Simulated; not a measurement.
# La2Cu2Si2, r2SCAN: a self-consistent calculation at fixed positions

Program: an electronic-structure code (development build), plane waves with its own PAW datasets. The cell is a slab in vacuum. It was generated, and needn't be a real material.

## Input

Lengths are in Å, energies in eV and positions fractional. Keys for the starting density, mixing and convergence are left out.

```yaml
crystal:
  lattice:
    - [4.250856, 0.0, 0.0]
    - [-2.137856, 3.665978, 0.0]
    - [0.0, 0.0, 18.592444]
  atoms:
    - { symbol: La, position: [0.081617, 0.15679, 0.266088] }
    - { symbol: La, position: [0.972862, 0.000302, 0.052266] }
    - { symbol: Cu, position: [0.356552, 0.720932, 0.356226] }
    - { symbol: Cu, position: [0.733817, 0.376012, 0.161777] }
    - { symbol: Si, position: [0.273514, 0.598284, 0.163809] }
    - { symbol: Si, position: [0.655822, 0.262822, 0.381445] }
kpoints:
  mp_grid: { grid: [5, 5, 1], shift: [0.0, 0.5, 0.0] }
magnetization:
  spin_polarized: false
scf:
  occupations: { method: fermi_dirac }
  lower_state_search: "off"
hamiltonian:
  pseudopotentials: { kind: paw }
  xc: r2scan
basis:
  ecutwfc: 500
```

## Result

- Free energy: -27067.5637 eV per cell, -4511.2606 eV per atom (its zero depends on the PAW datasets)
- Energy extrapolated to zero smearing: -27067.4597 eV per cell
- Valence electrons: 68
- k-points at the start of the run: 13
- Spin: not polarised

Electrons near each atom are the smooth valence density's integral over a sphere (radii in Å: La 1.40, Cu 1.40, Si 1.40). The spheres may overlap, only waves up to 11 Å⁻¹ are summed, and the values aren't ionic charges.

| Atom | Electrons |
|---|---|
| La 1 | 8.43 |
| La 2 | 8.15 |
| Cu 3 | 18.77 |
| Cu 4 | 18.92 |
| Si 5 | 3.91 |
| Si 6 | 3.34 |

Long-wave Fourier components of the smooth valence density, as its integral over the cell times exp(-iG·r), in electrons:

| h k l | d, Å | Re | Im |
|---|---|---|---|
| 0 0 1 | 18.592 | 6.34 | -50.8 |
| 0 0 2 | 9.296 | -15.8 | -2.26 |
| 0 0 3 | 6.197 | 4.19 | -10.6 |
| 0 0 4 | 4.648 | -20.9 | -1.35 |
| 0 0 5 | 3.719 | 7.68 | 22.6 |
| 1 -1 0 | 3.683 | -12.4 | 3.56 |
| 1 0 0 | 3.672 | -2.64 | 1.14 |
| 0 1 0 | 3.666 | -7.48 | -0.78 |
| 1 -1 1 | 3.613 | 8.26 | 0.10 |
| 1 -1 -1 | 3.613 | 3.77 | -23.3 |
| 1 0 1 | 3.603 | 10.8 | 18.6 |
| 1 0 -1 | 3.603 | 9.27 | 11.5 |
| 0 1 1 | 3.597 | -2.27 | -4.80 |
| 0 1 -1 | 3.597 | 1.58 | -21.7 |

This state isn't known to be the ground state.
